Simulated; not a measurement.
# Ca4OSb2, PBE: a self-consistent calculation at fixed positions

Program: an electronic-structure code (development build), plane waves with its own PAW datasets. The cell is strained, with displaced atoms. It was generated, and needn't be a real material.

## Input

Lengths are in Å, energies in eV and positions fractional. Keys for the starting density, mixing and convergence are left out.

```yaml
crystal:
  lattice:
    - [-0.00335, 4.8224, 0.003113]
    - [4.822687, -0.00335, -0.000257]
    - [2.410117, 2.404085, -8.439587]
  atoms:
    - { symbol: Ca, position: [0.499098, 0.996136, 0.002131] }
    - { symbol: Ca, position: [0.990622, 0.504423, 0.005486] }
    - { symbol: Ca, position: [0.331356, 0.335984, 0.332243] }
    - { symbol: Ca, position: [0.672205, 0.657498, 0.672694] }
    - { symbol: O, position: [0.497071, 0.499895, 0.993033] }
    - { symbol: Sb, position: [0.136058, 0.132448, 0.721388] }
    - { symbol: Sb, position: [0.867343, 0.859716, 0.276112] }
kpoints:
  mp_grid: { grid: [4, 4, 2], shift: [0.0, 0.0, 0.0] }
magnetization:
  spin_polarized: false
scf:
  occupations: { method: fermi_dirac }
  lower_state_search: "off"
hamiltonian:
  pseudopotentials: { kind: paw }
  xc: pbe
basis:
  ecutwfc: 420
```

## Result

- Free energy: -20812.5908 eV per cell, -2973.2273 eV per atom (its zero depends on the PAW datasets)
- Energy extrapolated to zero smearing: -20812.5904 eV per cell
- Valence electrons: 76
- k-points at the start of the run: 20
- Spin: not polarised

Electrons near each atom are the smooth valence density's integral over a sphere (radii in Å: Ca 1.40, O 0.95, Sb 1.40). The spheres may overlap, only waves up to 11 Å⁻¹ are summed, and the values aren't ionic charges.

| Atom | Electrons |
|---|---|
| Ca 1 | 8.49 |
| Ca 2 | 8.49 |
| Ca 3 | 8.32 |
| Ca 4 | 8.32 |
| O 5 | 5.59 |
| Sb 6 | 13.18 |
| Sb 7 | 13.19 |

Long-wave Fourier components of the smooth valence density, as its integral over the cell times exp(-iG·r), in electrons:

| h k l | d, Å | Re | Im |
|---|---|---|---|
| 0 0 1 | 8.441 | 10.5 | -0.05 |
| 1 0 0 | 4.638 | 3.25 | 0.20 |
| 0 1 1 | 4.637 | 2.40 | 0.76 |
| 0 1 0 | 4.637 | 2.25 | 0.61 |
| 1 0 1 | 4.635 | 1.39 | 0.07 |
| 0 0 2 | 4.221 | -9.44 | -0.32 |
| 1 0 -1 | 3.664 | -9.88 | 1.00 |
| 0 1 2 | 3.662 | -10.2 | -0.72 |
| 0 1 -1 | 3.662 | -10.0 | 0.60 |
| 1 0 2 | 3.659 | -10.5 | -1.12 |
| 1 -1 0 | 3.412 | 24.5 | -1.42 |
| 1 1 1 | 3.408 | 24.5 | 0.59 |
| 1 -1 -1 | 3.165 | -16.1 | -0.58 |
| 1 -1 1 | 3.163 | -15.3 | 0.49 |

This state isn't known to be the ground state.
